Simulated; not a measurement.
# Cl8Ga4, LDA with spin-orbit coupling: a self-consistent calculation at fixed positions

Program: an electronic-structure code (development build), plane waves with its own PAW datasets. The cell is a known structure type with other elements put in, at an estimated volume. It was generated, and needn't be a real material.

## Input

Lengths are in Å, energies in eV and positions fractional. Keys for the starting density, mixing and convergence are left out.

```yaml
crystal:
  lattice:
    - [7.607896, 0.0, 0.0]
    - [0.0, 8.98831, 0.0]
    - [0.0, 0.0, 4.324776]
  atoms:
    - { symbol: Cl, position: [0.022, 0.845, 0.25] }
    - { symbol: Cl, position: [0.978, 0.155, 0.75] }
    - { symbol: Cl, position: [0.522, 0.655, 0.25] }
    - { symbol: Cl, position: [0.478, 0.345, 0.75] }
    - { symbol: Cl, position: [0.644, 0.075, 0.25] }
    - { symbol: Cl, position: [0.356, 0.925, 0.75] }
    - { symbol: Cl, position: [0.144, 0.425, 0.25] }
    - { symbol: Cl, position: [0.856, 0.575, 0.75] }
    - { symbol: Ga, position: [0.231, 0.074, 0.25] }
    - { symbol: Ga, position: [0.769, 0.926, 0.75] }
    - { symbol: Ga, position: [0.731, 0.426, 0.25] }
    - { symbol: Ga, position: [0.269, 0.574, 0.75] }
kpoints:
  mp_grid: { grid: [3, 2, 4], shift: [0.0, 0.5, 0.5] }
magnetization:
  noncollinear: true
  spin_orbit: true
scf:
  occupations: { method: fermi_dirac }
hamiltonian:
  pseudopotentials: { kind: paw_fr }
  xc: lda
basis:
  ecutwfc: 420
```

## Result

- Free energy: -23186.2902 eV per cell, -1932.1908 eV per atom (its zero depends on the PAW datasets)
- Energy extrapolated to zero smearing: -23186.0949 eV per cell
- Valence electrons: 108
- k-points at the start of the run: 4
- Spin: spinor wavefunctions, with every site's spin moment under 0.01 μB

Electrons near each atom are the smooth valence density's integral over a sphere (radii in Å: Cl 1.28, Ga 1.40). The spheres may overlap, only waves up to 11 Å⁻¹ are summed, and the values aren't ionic charges.

| Atom | Electrons |
|---|---|
| Cl 1 | 6.08 |
| Cl 2 | 6.08 |
| Cl 3 | 6.08 |
| Cl 4 | 6.08 |
| Cl 5 | 6.05 |
| Cl 6 | 6.05 |
| Cl 7 | 6.05 |
| Cl 8 | 6.05 |
| Ga 9 | 11.47 |
| Ga 10 | 11.47 |
| Ga 11 | 11.47 |
| Ga 12 | 11.47 |

Long-wave Fourier components of the smooth valence density, as its integral over the cell times exp(-iG·r), in electrons:

| h k l | d, Å | Re | Im |
|---|---|---|---|
| 1 1 0 | 5.807 | 5.06 | 0.00 |
| 1 -1 0 | 5.807 | 5.06 | 0.00 |
| 0 2 0 | 4.494 | 29.9 | 0.00 |
| 0 1 1 | 3.897 | -11.1 | 0.00 |
| 0 1 -1 | 3.897 | 11.1 | 0.00 |
| 1 2 0 | 3.869 | -17.9 | 0.00 |
| 1 -2 0 | 3.869 | 17.9 | 0.00 |
| 2 0 0 | 3.804 | -25.5 | 0.00 |
| 2 1 0 | 3.503 | -7.58 | 0.00 |
| 2 -1 0 | 3.503 | 7.58 | 0.00 |
| 1 1 1 | 3.469 | -23.7 | 0.00 |
| 1 1 -1 | 3.469 | 23.7 | 0.00 |
| 1 -1 1 | 3.469 | -23.7 | 0.00 |
| 1 -1 -1 | 3.469 | 23.7 | 0.00 |

This state isn't known to be the ground state.
